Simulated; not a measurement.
# In4As4Ca2, a composed functional: a self-consistent calculation at fixed positions

Program: an electronic-structure code (development build), plane waves with its own PAW datasets. The cell matches entry 7707644 of the Crystallography Open Database, at 0.977 times its volume per atom.

## Input

Lengths are in Å, energies in eV and positions fractional. Keys for the starting density, mixing and convergence are left out.

```yaml
crystal:
  lattice:
    - [4.11552, 0.0, 0.0]
    - [-2.05776, 3.564148, 0.0]
    - [0.0, 0.0, 17.586351]
  atoms:
    - { symbol: In, position: [0.33333, 0.66667, 0.17198] }
    - { symbol: In, position: [0.66667, 0.33333, 0.67198] }
    - { symbol: In, position: [0.33333, 0.66667, 0.32802] }
    - { symbol: In, position: [0.66667, 0.33333, 0.82802] }
    - { symbol: As, position: [0.33333, 0.66667, 0.60362] }
    - { symbol: As, position: [0.66667, 0.33333, 0.10362] }
    - { symbol: As, position: [0.33333, 0.66667, 0.89638] }
    - { symbol: As, position: [0.66667, 0.33333, 0.39638] }
    - { symbol: Ca, position: [0.0, 0.0, 0.0] }
    - { symbol: Ca, position: [0.0, 0.0, 0.5] }
kpoints:
  mp_grid: { grid: [5, 5, 1], shift: [0.0, 0.0, 0.0] }
magnetization:
  spin_polarized: false
scf:
  occupations: { method: methfessel_paxton, width: 0.0387 }
  lower_state_search: "off"
hamiltonian:
  pseudopotentials: { kind: paw }
  xc: { exchange: rpbe, correlation: pbe }
basis:
  ecutwfc: 420
```

## Result

- Free energy: -45520.8233 eV per cell, -4552.0823 eV per atom (its zero depends on the PAW datasets)
- Energy extrapolated to zero smearing: -45520.8233 eV per cell
- Valence electrons: 132
- k-points at the start of the run: 5
- Spin: not polarised

Electrons near each atom are the smooth valence density's integral over a sphere (radii in Å: In 1.40, As 1.40, Ca 1.40). The spheres may overlap, only waves up to 11 Å⁻¹ are summed, and the values aren't ionic charges.

| Atom | Electrons |
|---|---|
| In 1 | 11.51 |
| In 2 | 11.51 |
| In 3 | 11.51 |
| In 4 | 11.51 |
| As 5 | 14.22 |
| As 6 | 14.22 |
| As 7 | 14.22 |
| As 8 | 14.22 |
| Ca 9 | 8.45 |
| Ca 10 | 8.45 |

Long-wave Fourier components of the smooth valence density, as its integral over the cell times exp(-iG·r), in electrons:

| h k l | d, Å | Re | Im |
|---|---|---|---|
| 0 0 2 | 8.793 | 6.54 | 0.00 |
| 0 0 4 | 4.397 | -42.4 | 0.00 |
| 0 1 0 | 3.564 | -27.1 | 0.00 |
| 1 0 0 | 3.564 | -27.1 | 0.00 |
| 1 -1 0 | 3.564 | -27.1 | 0.00 |
| 0 1 1 | 3.493 | 2.73 | 0.00 |
| 0 1 -1 | 3.493 | -2.73 | 0.00 |
| 1 0 1 | 3.493 | -2.73 | 0.00 |
| 1 0 -1 | 3.493 | 2.73 | 0.00 |
| 1 -1 1 | 3.493 | 2.73 | 0.00 |
| 1 -1 -1 | 3.493 | -2.73 | 0.00 |
| 0 1 2 | 3.303 | 15.5 | 0.00 |
| 0 1 -2 | 3.303 | 15.5 | 0.00 |
| 1 0 2 | 3.303 | 15.5 | 0.00 |

This state isn't known to be the ground state.
